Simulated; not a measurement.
# Al4SrCu2Na2Te2, RPBE: a self-consistent calculation at fixed positions

Program: an electronic-structure code (development build), plane waves with its own PAW datasets. The cell is a stack of two films. It was generated, and needn't be a real material.

## Input

Lengths are in Å, energies in eV and positions fractional. Keys for the starting density, mixing and convergence are left out.

```yaml
crystal:
  lattice:
    - [4.501059, -0.057572, -0.031295]
    - [0.057572, -4.440075, 0.085913]
    - [-0.096147, -0.26395, 13.74438]
  atoms:
    - { symbol: Al, position: [0.649844, 0.176637, 0.362625] }
    - { symbol: Al, position: [0.15494, 0.658802, 0.365733] }
    - { symbol: Al, position: [0.125566, 0.170246, 0.237839] }
    - { symbol: Al, position: [0.119239, 0.195659, 0.06327] }
    - { symbol: Sr, position: [0.650008, 0.674629, 0.146597] }
    - { symbol: Cu, position: [0.599141, 0.527374, 0.50817] }
    - { symbol: Cu, position: [0.086119, 0.010303, 0.502524] }
    - { symbol: Na, position: [0.587244, 0.02044, 0.84065] }
    - { symbol: Na, position: [0.095927, 0.514941, 0.674411] }
    - { symbol: Te, position: [0.574821, 0.029129, 0.618218] }
    - { symbol: Te, position: [0.089553, 0.505134, 0.903783] }
kpoints:
  mp_grid: { grid: [4, 4, 2], shift: [0.5, 0.0, 0.0] }
magnetization:
  spin_polarized: false
scf:
  occupations: { method: fermi_dirac, width: 0.0108 }
  lower_state_search: "off"
hamiltonian:
  pseudopotentials: { kind: paw }
  xc: rpbe
basis:
  ecutwfc: 420
```

## Result

- Free energy: -35931.2862 eV per cell, -3266.4806 eV per atom (its zero depends on the PAW datasets)
- Energy extrapolated to zero smearing: -35931.2844 eV per cell
- Valence electrons: 110
- k-points at the start of the run: 16
- Spin: not polarised

Electrons near each atom are the smooth valence density's integral over a sphere (radii in Å: Al 1.40, Sr 1.40, Cu 1.40, Na 1.40, Te 1.40). The spheres may overlap, only waves up to 11 Å⁻¹ are summed, and the values aren't ionic charges.

| Atom | Electrons |
|---|---|
| Al 1 | 1.85 |
| Al 2 | 1.87 |
| Al 3 | 2.09 |
| Al 4 | 2.06 |
| Sr 5 | 8.04 |
| Cu 6 | 18.35 |
| Cu 7 | 18.34 |
| Na 8 | 8.23 |
| Na 9 | 8.27 |
| Te 10 | 14.20 |
| Te 11 | 14.18 |

Long-wave Fourier components of the smooth valence density, as its integral over the cell times exp(-iG·r), in electrons:

| h k l | d, Å | Re | Im |
|---|---|---|---|
| 0 0 1 | 13.736 | -30.5 | 20.1 |
| 0 0 2 | 6.868 | 30.2 | -7.94 |
| 0 0 3 | 4.579 | -32.5 | 21.3 |
| 1 0 0 | 4.500 | -1.81 | 3.10 |
| 0 1 0 | 4.436 | -2.04 | 2.85 |
| 1 0 -1 | 4.295 | 5.07 | -3.93 |
| 0 1 1 | 4.271 | -8.52 | 3.33 |
| 1 0 1 | 4.258 | 10.8 | -4.27 |
| 0 1 -1 | 4.175 | -16.6 | -0.23 |
| 0 1 2 | 3.794 | 2.25 | -5.42 |
| 1 0 -2 | 3.789 | -5.40 | -12.9 |
| 1 0 2 | 3.739 | 11.6 | 10.9 |
| 0 1 -2 | 3.662 | -4.55 | 6.28 |
| 0 0 4 | 3.434 | -0.11 | 4.37 |

This state isn't known to be the ground state.
